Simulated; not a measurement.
# Ni6Ti2Sn2Mn2Ge2, r2SCAN: a self-consistent calculation at fixed positions

Program: an electronic-structure code (development build), plane waves with its own PAW datasets. The cell is a stack of two films. It was generated, and needn't be a real material.

## Input

Lengths are in Å, energies in eV and positions fractional. Keys for the starting density, mixing and convergence are left out.

```yaml
crystal:
  lattice:
    - [4.219735, 0.047164, -0.042979]
    - [2.069022, -3.457575, -0.059582]
    - [-0.148186, 0.151657, 14.180985]
  atoms:
    - { symbol: Ni, position: [0.143458, 0.27262, 0.06647] }
    - { symbol: Ni, position: [0.536631, 0.554683, 0.328248] }
    - { symbol: Ti, position: [0.46627, 0.570496, 0.126712] }
    - { symbol: Ti, position: [0.87194, 0.879797, 0.384161] }
    - { symbol: Sn, position: [0.771061, 0.955669, 0.180589] }
    - { symbol: Sn, position: [0.229195, 0.186339, 0.433959] }
    - { symbol: Mn, position: [0.587446, 0.015948, 0.611534] }
    - { symbol: Mn, position: [0.901455, 0.305299, 0.818273] }
    - { symbol: Ni, position: [0.954306, 0.338749, 0.668792] }
    - { symbol: Ni, position: [0.257162, 0.673608, 0.872113] }
    - { symbol: Ni, position: [0.264842, 0.687943, 0.562975] }
    - { symbol: Ni, position: [0.607866, 0.999958, 0.771033] }
    - { symbol: Ge, position: [0.230066, 0.687046, 0.727902] }
    - { symbol: Ge, position: [0.555153, 0.999071, 0.935107] }
kpoints:
  mp_grid: { grid: [5, 5, 2], shift: [0.0, 0.0, 0.0] }
magnetization:
  spin_polarized: false
scf:
  occupations: { method: fermi_dirac }
  lower_state_search: "off"
hamiltonian:
  pseudopotentials: { kind: paw }
  xc: r2scan
basis:
  ecutwfc: 500
```

## Result

- Free energy: -68564.2188 eV per cell, -4897.4442 eV per atom (its zero depends on the PAW datasets)
- Energy extrapolated to zero smearing: -68563.9108 eV per cell
- Valence electrons: 218
- k-points at the start of the run: 26
- Spin: not polarised

Electrons near each atom are the smooth valence density's integral over a sphere (radii in Å: Ni 1.38, Ti 1.40, Sn 1.40, Mn 1.40, Ge 1.40). The spheres may overlap, only waves up to 11 Å⁻¹ are summed, and the values aren't ionic charges.

| Atom | Electrons |
|---|---|
| Ni 1 | 17.68 |
| Ni 2 | 17.71 |
| Ti 3 | 11.27 |
| Ti 4 | 11.27 |
| Sn 5 | 12.66 |
| Sn 6 | 12.71 |
| Mn 7 | 14.68 |
| Mn 8 | 15.00 |
| Ni 9 | 18.07 |
| Ni 10 | 18.20 |
| Ni 11 | 17.76 |
| Ni 12 | 18.31 |
| Ge 13 | 13.80 |
| Ge 14 | 13.05 |

Long-wave Fourier components of the smooth valence density, as its integral over the cell times exp(-iG·r), in electrons:

| h k l | d, Å | Re | Im |
|---|---|---|---|
| 0 0 1 | 14.176 | -4.24 | 37.8 |
| 0 0 2 | 7.088 | -20.9 | -1.36 |
| 0 0 3 | 4.725 | 0.13 | -17.7 |
| 1 0 0 | 3.645 | -13.6 | -14.2 |
| 1 1 0 | 3.571 | 3.47 | 5.73 |
| 0 0 4 | 3.544 | -38.7 | -16.4 |
| 1 0 -1 | 3.536 | -9.06 | -8.70 |
| 1 0 1 | 3.525 | 7.13 | 8.72 |
| 1 1 -1 | 3.487 | -7.14 | 3.54 |
| 0 1 0 | 3.480 | 3.71 | 5.45 |
| 1 1 1 | 3.439 | -14.0 | -5.69 |
| 0 1 -1 | 3.397 | 1.11 | -20.0 |
| 0 1 1 | 3.362 | 2.19 | -1.21 |
| 1 0 -2 | 3.250 | 6.12 | -20.5 |

This state isn't known to be the ground state.
